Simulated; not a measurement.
# HfClF, a composed functional: a self-consistent calculation at fixed positions

Program: an electronic-structure code (development build), plane waves with its own PAW datasets. The system is an isolated atom, molecule or cluster in a periodic box.

## Input

Lengths are in Å, energies in eV and positions fractional. Keys for the starting density, mixing and convergence are left out.

```yaml
crystal:
  lattice:
    - [12.72907, 0.0, 0.0]
    - [0.0, 12.72907, 0.0]
    - [0.0, 0.0, 12.72907]
  atoms:
    - { symbol: Hf, position: [0.5, 0.5, 0.5] }
    - { symbol: Cl, position: [0.661482211, 0.5, 0.612025138] }
    - { symbol: F, position: [0.349551474, 0.5, 0.604370734] }
kpoints:
  mp_grid: { grid: [1, 1, 1], shift: [0.0, 0.0, 0.0] }
magnetization:
  spin_polarized: false
scf:
  occupations: { method: gaussian, width: 0.0217 }
  lower_state_search: "off"
hamiltonian:
  pseudopotentials: { kind: paw }
  xc: { exchange: r2scan, correlation: pbe }
basis:
  ecutwfc: 500
```

## Result

- Free energy: -17622.4916 eV per cell, -5874.1639 eV per atom (its zero depends on the PAW datasets)
- Energy extrapolated to zero smearing: -17622.4916 eV per cell
- Valence electrons: 40
- k-points at the start of the run: 1
- Spin: not polarised

Electrons near each atom are the smooth valence density's integral over a sphere (radii in Å: Hf 1.40, Cl 1.28, F 0.96). The spheres may overlap, only waves up to 11 Å⁻¹ are summed, and the values aren't ionic charges.

| Atom | Electrons |
|---|---|
| Hf 1 | 23.40 |
| Cl 2 | 6.19 |
| F 3 | 6.63 |

Long-wave Fourier components of the smooth valence density, as its integral over the cell times exp(-iG·r), in electrons:

| h k l | d, Å | Re | Im |
|---|---|---|---|
| 0 0 1 | 12.729 | -35.8 | 8.86 |
| 0 1 0 | 12.729 | -38.8 | 0.00 |
| 1 0 0 | 12.729 | -32.6 | 0.03 |
| 0 1 1 | 9.001 | 34.7 | -8.63 |
| 0 1 -1 | 9.001 | 34.7 | 8.63 |
| 1 0 1 | 9.001 | 30.0 | -4.56 |
| 1 0 -1 | 9.001 | 30.2 | 5.02 |
| 1 1 0 | 9.001 | 31.7 | 0.11 |
| 1 -1 0 | 9.001 | 31.7 | 0.11 |
| 1 1 1 | 7.349 | -29.2 | 4.35 |
| 1 1 -1 | 7.349 | -29.2 | -5.01 |
| 1 -1 1 | 7.349 | -29.2 | 4.35 |
| 1 -1 -1 | 7.349 | -29.2 | -5.01 |
| 0 0 2 | 6.364 | 25.7 | -12.7 |

This state isn't known to be the ground state.
